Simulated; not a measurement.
# Zr2Pd, PBE: a self-consistent calculation at fixed positions

Program: an electronic-structure code (development build), plane waves with its own PAW datasets. The cell is a known structure type with other elements put in, then strained and with its atoms displaced. It was generated, and needn't be a real material.

## Input

Lengths are in Å, energies in eV and positions fractional. Keys for the starting density, mixing and convergence are left out.

```yaml
crystal:
  lattice:
    - [0.042762, 3.242101, -0.024363]
    - [3.245773, 0.042762, 0.003222]
    - [1.638605, 1.685245, -5.695717]
  atoms:
    - { symbol: Zr, position: [0.312317, 0.450916, 0.288585] }
    - { symbol: Zr, position: [0.560486, 0.645532, 0.713755] }
    - { symbol: Pd, position: [0.935803, 0.946991, 0.012531] }
kpoints:
  mp_grid: { grid: [6, 6, 3], shift: [0.5, 0.0, 0.5] }
magnetization:
  spin_polarized: false
scf:
  occupations: { method: fermi_dirac }
  lower_state_search: "off"
hamiltonian:
  pseudopotentials: { kind: paw }
  xc: pbe
basis:
  ecutwfc: 420
```

## Result

- Free energy: -15341.2573 eV per cell, -5113.7524 eV per atom (its zero depends on the PAW datasets)
- Energy extrapolated to zero smearing: -15341.2055 eV per cell
- Valence electrons: 42
- k-points at the start of the run: 54
- Spin: not polarised

Electrons near each atom are the smooth valence density's integral over a sphere (radii in Å: Zr 1.40, Pd 1.40). The spheres may overlap, only waves up to 11 Å⁻¹ are summed, and the values aren't ionic charges.

| Atom | Electrons |
|---|---|
| Zr 1 | 10.16 |
| Zr 2 | 10.05 |
| Pd 3 | 17.60 |

Long-wave Fourier components of the smooth valence density, as the integral over the cell of the density times exp(-iG·r), in electrons:

| h k l | d, Å | Re | Im |
|---|---|---|---|
| 0 0 1 | 5.685 | 11.2 | -1.21 |
| 1 0 1 | 3.129 | 5.49 | 1.40 |
| 0 1 0 | 3.122 | 1.71 | 7.00 |
| 0 1 1 | 3.118 | 7.30 | 4.45 |
| 1 0 0 | 3.104 | 2.98 | 1.29 |
| 0 0 2 | 2.842 | 1.18 | -1.63 |
| 1 0 2 | 2.482 | 17.5 | 5.62 |
| 0 1 -1 | 2.468 | 15.3 | 1.95 |
| 0 1 2 | 2.462 | 18.0 | -1.09 |
| 1 0 -1 | 2.445 | 15.4 | 7.43 |
| 1 1 1 | 2.324 | 14.7 | 6.18 |
| 1 -1 0 | 2.263 | 14.6 | 5.64 |
| 1 1 2 | 2.158 | 2.48 | 4.13 |
| 1 1 0 | 2.144 | 7.32 | 5.60 |

This state isn't known to be the ground state.
